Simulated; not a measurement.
# Tm2Ga6, PBE: a self-consistent calculation at fixed positions

Program: an electronic-structure code (development build), plane waves with its own PAW datasets. The cell matches entry 1522288 of the Crystallography Open Database, at 1.002 times its volume per atom.

## Input

Lengths are in Å, energies in eV and positions fractional. Keys for the starting density, mixing and convergence are left out.

```yaml
crystal:
  lattice:
    - [4.19048607, 0.0, 4.19048607]
    - [0.0, 4.19048607, 0.0]
    - [4.19048607, 0.0, -4.19048607]
  atoms:
    - { symbol: Tm, position: [0.0, 0.0, 0.0], spin: 2.0 }
    - { symbol: Tm, position: [0.5, 0.0, 0.5], spin: -2.0 }
    - { symbol: Ga, position: [0.25, 0.5, 0.75], spin: 0.0 }
    - { symbol: Ga, position: [0.75, 0.5, 0.25], spin: 0.0 }
    - { symbol: Ga, position: [0.0, 0.0, 0.5], spin: 0.0 }
    - { symbol: Ga, position: [0.5, 0.0, 0.0], spin: 0.0 }
    - { symbol: Ga, position: [0.25, 0.5, 0.25], spin: 0.0 }
    - { symbol: Ga, position: [0.75, 0.5, 0.75], spin: 0.0 }
kpoints:
  mp_grid: { grid: [3, 4, 3], shift: [0.0, 0.5, 0.0] }
magnetization:
  spin_polarized: true
scf:
  occupations: { method: cold, width: 0.0241 }
hamiltonian:
  pseudopotentials: { kind: paw }
  xc: pbe
basis:
  ecutwfc: 420
```

## Result

- Free energy: -48524.7273 eV per cell, -6065.5909 eV per atom (its zero depends on the PAW datasets)
- Energy extrapolated to zero smearing: -48524.7273 eV per cell
- Valence electrons: 124
- k-points at the start of the run: 18 (the crystal's symmetry wasn't imposed)
- Spin: collinear
- Total spin moment of the cell: about 0.0 μB

Electrons near each atom are the smooth valence density's integral over a sphere (radii in Å: Tm 1.40, Ga 1.40). The spheres may overlap, only waves up to 11 Å⁻¹ are summed, and the values aren't ionic charges. The spin moments are the program's own, from other spheres that don't overlap.

| Atom | Electrons | Spin moment, μB |
|---|---|---|
| Tm 1 | 21.01 | 1.32 |
| Tm 2 | 21.01 | -1.32 |
| Ga 3 | 11.99 | 0.00 |
| Ga 4 | 11.99 | 0.00 |
| Ga 5 | 11.98 | 0.00 |
| Ga 6 | 11.98 | 0.00 |
| Ga 7 | 11.99 | 0.00 |
| Ga 8 | 11.99 | 0.00 |

Long-wave Fourier components of the smooth valence density, as its integral over the cell times exp(-iG·r), in electrons:

| h k l | d, Å | Re | Im |
|---|---|---|---|
| 0 1 0 | 4.191 | 15.8 | 0.00 |
| 1 0 1 | 4.191 | 15.9 | 0.00 |
| 1 0 -1 | 4.191 | 15.9 | 0.00 |
| 0 0 2 | 2.963 | 13.1 | 0.00 |
| 1 1 1 | 2.963 | 13.1 | 0.00 |
| 1 1 -1 | 2.963 | 13.1 | 0.00 |
| 1 -1 1 | 2.963 | 13.1 | 0.00 |
| 1 -1 -1 | 2.963 | 13.1 | 0.00 |
| 2 0 0 | 2.963 | 13.1 | 0.00 |
| 0 1 2 | 2.419 | 74.8 | 0.00 |
| 0 1 -2 | 2.419 | 74.8 | 0.00 |
| 2 1 0 | 2.419 | 74.8 | 0.00 |
| 2 -1 0 | 2.419 | 74.8 | 0.00 |
| 0 2 0 | 2.095 | 67.1 | 0.00 |

This state isn't known to be the ground state. An open f shell has many self-consistent states, and a run often ends in a higher one.
